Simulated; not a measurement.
# Ag2Tb, PBE: a self-consistent calculation at fixed positions

Program: an electronic-structure code (development build), plane waves with its own PAW datasets. The cell is disordered. It was generated, and needn't be a real material.

## Input

Lengths are in Å, energies in eV and positions fractional. Keys for the starting density, mixing and convergence are left out.

```yaml
crystal:
  lattice:
    - [3.770004, -0.633563, 0.323059]
    - [0.298037, 4.618605, -0.004881]
    - [-0.228086, -0.420641, 3.932178]
  atoms:
    - { symbol: Ag, position: [0.04744, 0.497266, 0.186408] }
    - { symbol: Ag, position: [0.724364, 0.93005, 0.088291] }
    - { symbol: Tb, position: [0.516402, 0.330778, 0.660417] }
kpoints:
  mp_grid: { grid: [5, 4, 5], shift: [0.0, 0.0, 0.5] }
magnetization:
  spin_polarized: false
scf:
  occupations: { method: fermi_dirac }
  lower_state_search: "off"
hamiltonian:
  pseudopotentials: { kind: paw }
  xc: pbe
basis:
  ecutwfc: 420
```

## Result

- Free energy: -25119.3505 eV per cell, -8373.1168 eV per atom (its zero depends on the PAW datasets)
- Energy extrapolated to zero smearing: -25118.9174 eV per cell
- Valence electrons: 57
- k-points at the start of the run: 51
- Spin: not polarised

Electrons near each atom are the smooth valence density's integral over a sphere (radii in Å: Ag 1.40, Tb 1.40). The spheres may overlap, only waves up to 11 Å⁻¹ are summed, and the values aren't ionic charges.

| Atom | Electrons |
|---|---|
| Ag 1 | 18.26 |
| Ag 2 | 18.15 |
| Tb 3 | 16.96 |

Long-wave Fourier components of the smooth valence density, as its integral over the cell times exp(-iG·r), in electrons:

| h k l | d, Å | Re | Im |
|---|---|---|---|
| 0 1 0 | 4.578 | -8.71 | -6.58 |
| 0 0 1 | 3.935 | 11.0 | -9.78 |
| 1 0 0 | 3.814 | -1.94 | 11.5 |
| 0 1 -1 | 3.155 | -3.49 | 9.42 |
| 1 -1 0 | 3.082 | -4.02 | 5.42 |
| 0 1 1 | 2.838 | 18.2 | 10.2 |
| 1 1 0 | 2.800 | -11.8 | 22.2 |
| 1 0 1 | 2.786 | 10.6 | -10.7 |
| 1 0 -1 | 2.694 | 6.41 | 26.0 |
| 1 -1 1 | 2.552 | 13.0 | 26.8 |
| 1 1 -1 | 2.326 | -11.8 | -12.4 |
| 1 -1 -1 | 2.317 | -18.4 | 3.56 |
| 0 2 0 | 2.289 | 11.2 | 15.8 |
| 1 1 1 | 2.239 | -10.6 | 19.5 |

This state isn't known to be the ground state.
